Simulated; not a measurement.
# BiF3, r2SCAN: a self-consistent calculation at fixed positions

Program: an electronic-structure code (development build), plane waves with its own PAW datasets. The cell is a known structure type with other elements put in, then strained and with its atoms displaced. It was generated, and needn't be a real material.

## Input

Lengths are in Å, energies in eV and positions fractional. Keys for the starting density, mixing and convergence are left out.

```yaml
crystal:
  lattice:
    - [4.354201, 0.007588, 0.021371]
    - [0.007588, 4.322464, -0.122111]
    - [0.021371, -0.122111, 4.290049]
  atoms:
    - { symbol: Bi, position: [0.00929, 0.999581, 0.002234] }
    - { symbol: F, position: [0.502605, 0.010114, 0.00096] }
    - { symbol: F, position: [0.999559, 0.49855, 0.001786] }
    - { symbol: F, position: [0.012473, 0.996219, 0.493746] }
kpoints:
  mp_grid: { grid: [4, 4, 4], shift: [0.5, 0.5, 0.5] }
magnetization:
  spin_polarized: false
scf:
  occupations: { method: fermi_dirac, width: 0.0591 }
  lower_state_search: "off"
hamiltonian:
  pseudopotentials: { kind: paw }
  xc: r2scan
basis:
  ecutwfc: 500
```

## Result

- Free energy: -14841.2064 eV per cell, -3710.3016 eV per atom (its zero depends on the PAW datasets)
- Energy extrapolated to zero smearing: -14841.2064 eV per cell
- Valence electrons: 36
- k-points at the start of the run: 32
- Spin: not polarised

Electrons near each atom are the smooth valence density's integral over a sphere (radii in Å: Bi 1.40, F 0.96). The spheres may overlap, only waves up to 11 Å⁻¹ are summed, and the values aren't ionic charges.

| Atom | Electrons |
|---|---|
| Bi 1 | 12.80 |
| F 2 | 6.77 |
| F 3 | 6.78 |
| F 4 | 6.79 |

Long-wave Fourier components of the smooth valence density, as its integral over the cell times exp(-iG·r), in electrons:

| h k l | d, Å | Re | Im |
|---|---|---|---|
| 1 0 0 | 4.354 | 16.7 | -0.97 |
| 0 1 0 | 4.317 | 16.7 | -0.28 |
| 0 0 1 | 4.285 | 16.6 | -0.49 |
| 0 1 -1 | 3.131 | 2.49 | -0.22 |
| 1 1 0 | 3.072 | 2.41 | -0.36 |
| 1 0 1 | 3.069 | 2.40 | -0.27 |
| 1 -1 0 | 3.060 | 2.36 | -1.29 |
| 1 0 -1 | 3.039 | 2.40 | 0.43 |
| 0 1 1 | 2.958 | 2.25 | -0.79 |
| 1 -1 1 | 2.548 | -8.41 | -0.28 |
| 1 1 -1 | 2.537 | -8.37 | 0.45 |
| 1 1 1 | 2.458 | -8.29 | 0.06 |
| 1 -1 -1 | 2.436 | -8.22 | 0.10 |
| 2 0 0 | 2.177 | 18.4 | -1.41 |

This state isn't known to be the ground state.
